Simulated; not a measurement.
# LiBi, PBE0: a self-consistent calculation at fixed positions

Program: an electronic-structure code (development build), plane waves with its own PAW datasets. The cell is a known structure type with other elements put in, at an estimated volume. It was generated, and needn't be a real material.

## Input

Lengths are in Å, energies in eV and positions fractional. Keys for the starting density, mixing and convergence are left out.

```yaml
crystal:
  lattice:
    - [3.59673, 0.0, 0.0]
    - [0.0, 3.59673, 0.0]
    - [0.0, 0.0, 3.59673]
  atoms:
    - { symbol: Li, position: [0.0, 0.0, 0.0] }
    - { symbol: Bi, position: [0.5, 0.5, 0.5] }
kpoints:
  mp_grid: { grid: [3, 3, 3], shift: [0, 0, 0] }
magnetization:
  spin_polarized: false
scf:
  occupations: { method: fermi_dirac }
hamiltonian:
  pseudopotentials: { kind: paw }
  xc: pbe0
basis:
  ecutwfc: 420
```

## Result

The hybrid ran on the mesh above. Its free energy and density were then corrected to a 5×5×5 mesh, by adding the change that a PBE run showed between the two meshes.

- Free energy: -12602.9024 eV per cell, -6301.4512 eV per atom (its zero depends on the PAW datasets)
- Valence electrons: 18
- k-points at the start of the run: 4
- Spin: not polarised

Electrons near each atom are the smooth valence density's integral over a sphere (radii in Å: Li 1.40, Bi 1.40). The spheres may overlap, only waves up to 11 Å⁻¹ are summed, and the values aren't ionic charges.

| Atom | Electrons |
|---|---|
| Li 1 | 2.56 |
| Bi 2 | 12.81 |

Long-wave Fourier components of the smooth valence density, as its integral over the cell times exp(-iG·r), in electrons:

| h k l | d, Å | Re | Im |
|---|---|---|---|
| 0 0 1 | 3.597 | -7.38 | 0.00 |
| 0 1 0 | 3.597 | -7.38 | 0.00 |
| 1 0 0 | 3.597 | -7.38 | 0.00 |
| 0 1 1 | 2.543 | 8.06 | 0.00 |
| 0 1 -1 | 2.543 | 8.06 | 0.00 |
| 1 0 1 | 2.543 | 8.06 | 0.00 |
| 1 0 -1 | 2.543 | 8.06 | 0.00 |
| 1 1 0 | 2.543 | 8.06 | 0.00 |
| 1 -1 0 | 2.543 | 8.06 | 0.00 |
| 1 1 1 | 2.077 | -3.14 | 0.00 |
| 1 1 -1 | 2.077 | -3.14 | 0.00 |
| 1 -1 1 | 2.077 | -3.14 | 0.00 |
| 1 -1 -1 | 2.077 | -3.14 | 0.00 |
| 0 0 2 | 1.798 | 4.95 | 0.00 |

This state isn't known to be the ground state.
